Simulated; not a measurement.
# Se4Mo2, revPBE with spin-orbit coupling: a self-consistent calculation at fixed positions

Program: an electronic-structure code (development build), plane waves with its own PAW datasets. The cell is strained, with displaced atoms. It was generated, and needn't be a real material.

## Input

Lengths are in Å, energies in eV and positions fractional. Keys for the starting density, mixing and convergence are left out.

```yaml
crystal:
  lattice:
    - [1.680292, 2.873725, 0.071882]
    - [-1.701222, 2.885809, 0.013402]
    - [0.229438, 0.19318, 13.173533]
  atoms:
    - { symbol: Se, position: [0.271603, 0.359294, 0.618708] }
    - { symbol: Se, position: [0.6444, 0.656774, 0.112384] }
    - { symbol: Se, position: [0.356954, 0.356766, 0.869563] }
    - { symbol: Se, position: [0.740139, 0.619506, 0.369629] }
    - { symbol: Mo, position: [0.35051, 0.337549, 0.245492] }
    - { symbol: Mo, position: [0.614152, 0.709267, 0.755689] }
kpoints:
  mp_grid: { grid: [6, 6, 2], shift: [0.0, 0.5, 0.5] }
magnetization:
  noncollinear: true
  spin_orbit: true
scf:
  occupations: { method: methfessel_paxton, width: 0.0204 }
hamiltonian:
  pseudopotentials: { kind: paw_fr }
  xc: revpbe
basis:
  ecutwfc: 420
```

## Result

- Free energy: -31821.1684 eV per cell, -5303.5281 eV per atom (its zero depends on the PAW datasets)
- Energy extrapolated to zero smearing: -31821.1684 eV per cell
- Valence electrons: 92
- k-points at the start of the run: 36
- Spin: spinor wavefunctions, with every site's spin moment under 0.01 μB

Electrons near each atom are the smooth valence density's integral over a sphere (radii in Å: Se 1.40, Mo 1.40). The spheres may overlap, only waves up to 11 Å⁻¹ are summed, and the values aren't ionic charges.

| Atom | Electrons |
|---|---|
| Se 1 | 14.99 |
| Se 2 | 15.05 |
| Se 3 | 15.36 |
| Se 4 | 15.17 |
| Mo 5 | 12.73 |
| Mo 6 | 12.82 |

Long-wave Fourier components of the smooth valence density, as its integral over the cell times exp(-iG·r), in electrons:

| h k l | d, Å | Re | Im |
|---|---|---|---|
| 0 0 1 | 13.163 | 1.27 | 0.46 |
| 0 0 2 | 6.582 | -22.8 | 0.34 |
| 0 0 3 | 4.388 | -0.70 | -0.89 |
| 0 0 4 | 3.291 | -28.3 | -8.73 |
| 0 1 0 | 2.925 | -33.0 | 0.44 |
| 1 0 0 | 2.905 | -25.3 | -0.98 |
| 1 1 0 | 2.879 | -25.8 | 0.07 |
| 0 1 -1 | 2.865 | -8.14 | 0.13 |
| 1 0 1 | 2.864 | 7.24 | -1.15 |
| 0 1 1 | 2.846 | 10.3 | 4.21 |
| 1 1 1 | 2.830 | -6.42 | -0.77 |
| 1 0 -1 | 2.810 | -23.5 | 3.40 |
| 1 1 -1 | 2.795 | 17.2 | -0.70 |
| 1 0 2 | 2.703 | 3.61 | 1.78 |

This state isn't known to be the ground state.
